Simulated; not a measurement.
# Cd6P2Se8, BLYP: a self-consistent calculation at fixed positions

Program: an electronic-structure code (development build), plane waves with its own PAW datasets. The cell is a known structure type with other elements put in, at an estimated volume. It was generated, and needn't be a real material.

## Input

Lengths are in Å, energies in eV and positions fractional. Keys for the starting density, mixing and convergence are left out.

```yaml
crystal:
  lattice:
    - [7.312335, 0.0, 0.0]
    - [0.0, 7.312335, 0.0]
    - [0.0, 0.0, 7.443162]
  atoms:
    - { symbol: Cd, position: [0.0, 0.5, 0.4281] }
    - { symbol: Cd, position: [0.5, 0.0, 0.5719] }
    - { symbol: Cd, position: [0.5, 0.0, 0.0719] }
    - { symbol: Cd, position: [0.0, 0.5, 0.9281] }
    - { symbol: Cd, position: [0.0, 0.0, 0.0] }
    - { symbol: Cd, position: [0.5, 0.5, 0.5] }
    - { symbol: P, position: [0.0, 0.0, 0.5] }
    - { symbol: P, position: [0.5, 0.5, 0.0] }
    - { symbol: Se, position: [0.31409, 0.34547, 0.16605] }
    - { symbol: Se, position: [0.34547, 0.68591, 0.83395] }
    - { symbol: Se, position: [0.68591, 0.65453, 0.16605] }
    - { symbol: Se, position: [0.65453, 0.31409, 0.83395] }
    - { symbol: Se, position: [0.81409, 0.15453, 0.33395] }
    - { symbol: Se, position: [0.84547, 0.81409, 0.66605] }
    - { symbol: Se, position: [0.18591, 0.84547, 0.33395] }
    - { symbol: Se, position: [0.15453, 0.18591, 0.66605] }
kpoints:
  mp_grid: { grid: [3, 3, 3], shift: [0.0, 0.0, 0.5] }
magnetization:
  spin_polarized: false
scf:
  occupations: { method: fermi_dirac, width: 0.073 }
  lower_state_search: "off"
hamiltonian:
  pseudopotentials: { kind: paw }
  xc: blyp
total_charge: -2
basis:
  ecutwfc: 420
```

## Result

- Free energy: -94960.3083 eV per cell, -5935.0193 eV per atom (its zero depends on the PAW datasets)
- Energy extrapolated to zero smearing: -94960.2222 eV per cell
- Valence electrons: 260
- k-points at the start of the run: 6
- Spin: not polarised

Electrons near each atom are the smooth valence density's integral over a sphere (radii in Å: Cd 1.40, P 1.39, Se 1.40). The spheres may overlap, only waves up to 11 Å⁻¹ are summed, and the values aren't ionic charges.

| Atom | Electrons |
|---|---|
| Cd 1 | 18.71 |
| Cd 2 | 18.71 |
| Cd 3 | 18.71 |
| Cd 4 | 18.71 |
| Cd 5 | 18.72 |
| Cd 6 | 18.72 |
| P 7 | 5.46 |
| P 8 | 5.46 |
| Se 9 | 15.18 |
| Se 10 | 15.18 |
| Se 11 | 15.18 |
| Se 12 | 15.18 |
| Se 13 | 15.18 |
| Se 14 | 15.18 |
| Se 15 | 15.18 |
| Se 16 | 15.18 |

Long-wave Fourier components of the smooth valence density, as its integral over the cell times exp(-iG·r), in electrons:

| h k l | d, Å | Re | Im |
|---|---|---|---|
| 0 1 1 | 5.216 | 0.92 | 0.00 |
| 0 1 -1 | 5.216 | 0.92 | 0.00 |
| 1 0 1 | 5.216 | 0.92 | 0.00 |
| 1 0 -1 | 5.216 | 0.92 | 0.00 |
| 1 1 0 | 5.171 | -3.04 | 0.00 |
| 1 -1 0 | 5.171 | -3.04 | 0.00 |
| 0 0 2 | 3.722 | 24.7 | 0.00 |
| 0 2 0 | 3.656 | 44.0 | 0.00 |
| 2 0 0 | 3.656 | 44.0 | 0.00 |
| 0 1 2 | 3.317 | 0.00 | -38.1 |
| 0 1 -2 | 3.317 | 0.00 | 38.1 |
| 1 0 2 | 3.317 | 0.00 | 38.1 |
| 1 0 -2 | 3.317 | 0.00 | -38.1 |
| 0 2 1 | 3.282 | 0.00 | -13.2 |

This state isn't known to be the ground state.
